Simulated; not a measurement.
# C6V4Zr3, r2SCAN: a self-consistent calculation at fixed positions

Program: an electronic-structure code (development build), plane waves with its own PAW datasets. The cell is a known structure type with other elements put in, at an estimated volume. It was generated, and needn't be a real material.

## Input

Lengths are in Å, energies in eV and positions fractional. Keys for the starting density, mixing and convergence are left out.

```yaml
crystal:
  lattice:
    - [1.652294, 2.861846, 0.0]
    - [-1.652294, 2.861846, 0.0]
    - [0.0, -1.9079, 16.259316]
  atoms:
    - { symbol: C, position: [0.0, 0.0, 0.0] }
    - { symbol: V, position: [0.5362, 0.5362, 0.6086] }
    - { symbol: C, position: [0.3871, 0.3871, 0.1613] }
    - { symbol: Zr, position: [0.9173, 0.9173, 0.7519] }
    - { symbol: C, position: [0.2194, 0.2194, 0.6582] }
    - { symbol: V, position: [0.4474, 0.4474, 0.3422] }
    - { symbol: C, position: [0.6091, 0.6091, 0.8273] }
    - { symbol: C, position: [0.4976, 0.4976, 0.4928] }
    - { symbol: V, position: [0.0731, 0.0731, 0.2193] }
    - { symbol: C, position: [0.112, 0.112, 0.336] }
    - { symbol: V, position: [0.1545, 0.1545, 0.4635] }
    - { symbol: Zr, position: [0.3047, 0.3047, 0.9141] }
    - { symbol: Zr, position: [0.6925, 0.6925, 0.0775] }
kpoints:
  mp_grid: { grid: [6, 6, 2], shift: [0.5, 0.5, 0.5] }
magnetization:
  spin_polarized: false
scf:
  occupations: { method: fermi_dirac }
  lower_state_search: "off"
hamiltonian:
  pseudopotentials: { kind: paw }
  xc: r2scan
basis:
  ecutwfc: 500
```

## Result

- Free energy: -25771.4199 eV per cell, -1982.4169 eV per atom (its zero depends on the PAW datasets)
- Energy extrapolated to zero smearing: -25771.3254 eV per cell
- Valence electrons: 112
- k-points at the start of the run: 21
- Spin: not polarised

Electrons near each atom are the smooth valence density's integral over a sphere (radii in Å: C 1.06, V 1.40, Zr 1.40). The spheres may overlap, only waves up to 11 Å⁻¹ are summed, and the values aren't ionic charges.

| Atom | Electrons |
|---|---|
| C 1 | 3.91 |
| V 2 | 12.80 |
| C 3 | 3.90 |
| Zr 4 | 10.32 |
| C 5 | 3.90 |
| V 6 | 13.08 |
| C 7 | 3.93 |
| C 8 | 4.13 |
| V 9 | 12.78 |
| C 10 | 4.34 |
| V 11 | 12.93 |
| Zr 12 | 10.23 |
| Zr 13 | 10.37 |

Long-wave Fourier components of the smooth valence density, as its integral over the cell times exp(-iG·r), in electrons:

| h k l | d, Å | Re | Im |
|---|---|---|---|
| 0 0 1 | 16.259 | -6.66 | -5.98 |
| 0 0 2 | 8.130 | -1.93 | 0.87 |
| 0 0 3 | 5.420 | 1.67 | 0.08 |
| 0 0 4 | 4.065 | -2.71 | 2.15 |
| 0 0 5 | 3.252 | 0.50 | -2.09 |
| 0 1 0 | 2.857 | -4.02 | -12.1 |
| 1 0 0 | 2.857 | -4.02 | -12.1 |
| 1 1 -1 | 2.857 | -4.02 | 12.1 |
| 0 1 -1 | 2.842 | 13.6 | 10.9 |
| 1 0 -1 | 2.842 | 13.6 | 10.9 |
| 1 1 0 | 2.842 | 13.6 | -10.9 |
| 0 1 1 | 2.786 | -2.27 | 4.69 |
| 1 0 1 | 2.786 | -2.27 | 4.69 |
| 1 1 -2 | 2.786 | -2.27 | -4.69 |

This state isn't known to be the ground state.
